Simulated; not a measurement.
# S2NaZn2, a composed functional: a self-consistent calculation at fixed positions

Program: an electronic-structure code (development build), plane waves with its own PAW datasets. The cell is a known structure type with other elements put in, then strained and with its atoms displaced. It was generated, and needn't be a real material.

## Input

Lengths are in Å, energies in eV and positions fractional. Keys for the starting density, mixing and convergence are left out.

```yaml
crystal:
  lattice:
    - [0.023481, 4.297682, 0.010783]
    - [4.314446, 0.023481, -0.092713]
    - [2.288433, 2.146687, -5.509893]
  atoms:
    - { symbol: S, position: [0.378997, 0.332233, 0.246287] }
    - { symbol: S, position: [0.621566, 0.653527, 0.745344] }
    - { symbol: Na, position: [0.014657, 0.045177, 0.944752] }
    - { symbol: Zn, position: [0.75339, 0.269731, 0.494331] }
    - { symbol: Zn, position: [0.248975, 0.791794, 0.481419] }
kpoints:
  mp_grid: { grid: [3, 3, 2], shift: [0, 0, 0] }
magnetization:
  spin_polarized: false
scf:
  occupations: { method: fermi_dirac }
hamiltonian:
  pseudopotentials: { kind: paw }
  xc: { exchange: pbesol, correlation: pbesol, exx: { coeff: 0.335 } }
basis:
  ecutwfc: 420
```

## Result

The hybrid ran on the mesh above. Its free energy and density were then corrected to a 5×5×4 mesh, by adding the change that a PBEsol run showed between the two meshes.

- Free energy: -9857.7547 eV per cell, -1971.5509 eV per atom (its zero depends on the PAW datasets)
- Valence electrons: 45
- k-points at the start of the run: 10
- Spin: not polarised

Electrons near each atom are the smooth valence density's integral over a sphere (radii in Å: S 1.32, Na 1.40, Zn 1.40). The spheres may overlap, only waves up to 11 Å⁻¹ are summed, and the values aren't ionic charges.

| Atom | Electrons |
|---|---|
| S 1 | 5.35 |
| S 2 | 5.28 |
| Na 3 | 8.19 |
| Zn 4 | 11.13 |
| Zn 5 | 11.29 |

Long-wave Fourier components of the smooth valence density, as its integral over the cell times exp(-iG·r), in electrons:

| h k l | d, Å | Re | Im |
|---|---|---|---|
| 0 0 1 | 5.465 | -13.6 | 1.11 |
| 0 1 1 | 4.071 | 0.21 | 0.06 |
| 1 0 0 | 4.007 | 1.97 | -0.66 |
| 1 0 1 | 3.992 | 0.74 | 1.65 |
| 0 1 0 | 3.952 | 4.30 | -2.50 |
| 1 1 1 | 3.061 | -4.94 | 2.30 |
| 1 -1 0 | 3.027 | -4.94 | -2.10 |
| 0 1 2 | 2.844 | 8.39 | 2.87 |
| 1 0 -1 | 2.787 | 9.49 | -2.88 |
| 1 0 2 | 2.772 | 10.1 | 4.04 |
| 0 0 2 | 2.732 | 16.3 | 6.30 |
| 0 1 -1 | 2.725 | 7.15 | -3.21 |
| 1 1 2 | 2.701 | 22.6 | 1.27 |
| 1 -1 -1 | 2.687 | 22.9 | 0.70 |

This state isn't known to be the ground state.
